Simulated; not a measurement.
# Te2Ag3Pb, r2SCANh: a self-consistent calculation at fixed positions

Program: an electronic-structure code (development build), plane waves with its own PAW datasets. The cell is a known structure type with other elements put in, at an estimated volume. It was generated, and needn't be a real material.

## Input

Lengths are in Å, energies in eV and positions fractional. Keys for the starting density, mixing and convergence are left out.

```yaml
crystal:
  lattice:
    - [4.661884, 0.0, 0.0]
    - [2.330942, -7.828925, 0.0]
    - [0.0, 0.0, -4.824037]
  atoms:
    - { symbol: Te, position: [0.127, 0.746, 0.5] }
    - { symbol: Te, position: [0.873, 0.254, 0.5] }
    - { symbol: Ag, position: [0.5, 0.0, 0.5] }
    - { symbol: Pb, position: [0.0, 0.0, 0.0] }
    - { symbol: Ag, position: [0.315, 0.37, 0.0] }
    - { symbol: Ag, position: [0.685, 0.63, 0.0] }
kpoints:
  mp_grid: { grid: [3, 2, 2], shift: [0, 0, 0] }
magnetization:
  spin_polarized: false
scf:
  occupations: { method: fermi_dirac, width: 0.0632 }
hamiltonian:
  pseudopotentials: { kind: paw }
  xc: r2scanh
basis:
  ecutwfc: 500
```

## Result

The hybrid ran on the mesh above. Its free energy and density were then corrected to a 4×3×4 mesh, by adding the change that an r2SCAN run showed between the two meshes.

- Free energy: -48719.2256 eV per cell, -8119.8709 eV per atom (its zero depends on the PAW datasets)
- Valence electrons: 103
- k-points at the start of the run: 8
- Spin: not polarised

Electrons near each atom are the smooth valence density's integral over a sphere (radii in Å: Te 1.40, Ag 1.40, Pb 1.40). The spheres may overlap, only waves up to 11 Å⁻¹ are summed, and the values aren't ionic charges.

| Atom | Electrons |
|---|---|
| Te 1 | 14.05 |
| Te 2 | 14.05 |
| Ag 3 | 17.91 |
| Pb 4 | 11.93 |
| Ag 5 | 17.78 |
| Ag 6 | 17.78 |

Long-wave Fourier components of the smooth valence density, as its integral over the cell times exp(-iG·r), in electrons:

| h k l | d, Å | Re | Im |
|---|---|---|---|
| 0 1 0 | 7.829 | 5.19 | 0.00 |
| 0 0 1 | 4.824 | 0.96 | 0.00 |
| 1 0 0 | 4.468 | -0.63 | 0.00 |
| 1 1 0 | 4.468 | -0.63 | 0.00 |
| 0 1 1 | 4.107 | -25.4 | 0.00 |
| 0 1 -1 | 4.107 | -25.4 | 0.00 |
| 0 2 0 | 3.914 | -0.54 | 0.00 |
| 1 2 0 | 3.477 | 5.30 | 0.00 |
| 1 -1 0 | 3.477 | 5.30 | 0.00 |
| 1 0 1 | 3.278 | -3.22 | 0.00 |
| 1 0 -1 | 3.278 | -3.22 | 0.00 |
| 1 1 1 | 3.278 | -3.21 | 0.00 |
| 1 1 -1 | 3.278 | -3.21 | 0.00 |
| 0 2 1 | 3.040 | 12.1 | 0.00 |

This state isn't known to be the ground state.
